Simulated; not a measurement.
# Sc2Al2O2C2Ge, a composed functional: a self-consistent calculation at fixed positions

Program: an electronic-structure code (development build), plane waves with its own PAW datasets. The cell is a crystal's, with a point defect. It was generated, and needn't be a real material.

## Input

Lengths are in Å, energies in eV and positions fractional. Keys for the starting density, mixing and convergence are left out.

```yaml
crystal:
  lattice:
    - [1.813415, 3.069718, 0.00546]
    - [-1.642414, 2.97099, 0.04338]
    - [-0.173772, -1.926736, 10.818136]
  atoms:
    - { symbol: Sc, position: [0.00686, 0.991143, 0.00197] }
    - { symbol: Sc, position: [0.488846, 0.485064, 0.498645] }
    - { symbol: Al, position: [0.725369, 0.754591, 0.214557] }
    - { symbol: Al, position: [0.25319, 0.274008, 0.785502] }
    - { symbol: O, position: [0.212683, 0.194001, 0.58909] }
    - { symbol: O, position: [0.806493, 0.800654, 0.405807] }
    - { symbol: C, position: [0.627267, 0.601817, 0.85624] }
    - { symbol: C, position: [0.383767, 0.382077, 0.146514] }
    - { symbol: Ge, position: [0.087794, 0.174284, 0.280115] }
kpoints:
  mp_grid: { grid: [6, 6, 2], shift: [0.5, 0.5, 0.0] }
magnetization:
  spin_polarized: false
scf:
  occupations: { method: fermi_dirac }
  lower_state_search: "off"
hamiltonian:
  pseudopotentials: { kind: paw }
  xc:
    exchange: { pbe: { weight: 1.0, kappa: 0.611, mu: 0.1188 } }
    correlation: lda
total_charge: 2
basis:
  ecutwfc: 420
```

## Result

- Free energy: -11256.7700 eV per cell, -1250.7522 eV per atom (its zero depends on the PAW datasets)
- Energy extrapolated to zero smearing: -11256.7370 eV per cell
- Valence electrons: 60
- k-points at the start of the run: 36
- Spin: not polarised

Electrons near each atom are the smooth valence density's integral over a sphere (radii in Å: Sc 1.40, Al 1.40, O 0.95, C 1.06, Ge 1.40). The spheres may overlap, only waves up to 11 Å⁻¹ are summed, and the values aren't ionic charges.

| Atom | Electrons |
|---|---|
| Sc 1 | 9.36 |
| Sc 2 | 9.49 |
| Al 3 | 3.58 |
| Al 4 | 2.05 |
| O 5 | 5.59 |
| O 6 | 5.64 |
| C 7 | 3.56 |
| C 8 | 3.68 |
| Ge 9 | 13.46 |

Long-wave Fourier components of the smooth valence density, as its integral over the cell times exp(-iG·r), in electrons:

| h k l | d, Å | Re | Im |
|---|---|---|---|
| 0 0 1 | 10.831 | -6.49 | -13.6 |
| 0 0 2 | 5.416 | 6.05 | 4.56 |
| 0 0 3 | 3.610 | 0.83 | 9.06 |
| 1 0 0 | 3.055 | 7.33 | -5.81 |
| 1 0 -1 | 3.025 | 8.66 | 9.81 |
| 1 1 -1 | 2.999 | 9.44 | -0.04 |
| 1 1 0 | 2.975 | 4.01 | -8.27 |
| 0 1 0 | 2.920 | 3.66 | -8.74 |
| 0 1 -1 | 2.865 | 11.9 | 6.80 |
| 1 0 1 | 2.863 | 4.25 | -6.63 |
| 1 1 -2 | 2.812 | 6.98 | 9.65 |
| 1 0 -2 | 2.790 | 2.88 | 0.24 |
| 0 1 1 | 2.776 | 1.11 | -1.91 |
| 1 1 1 | 2.754 | 3.12 | 1.25 |

This state isn't known to be the ground state.
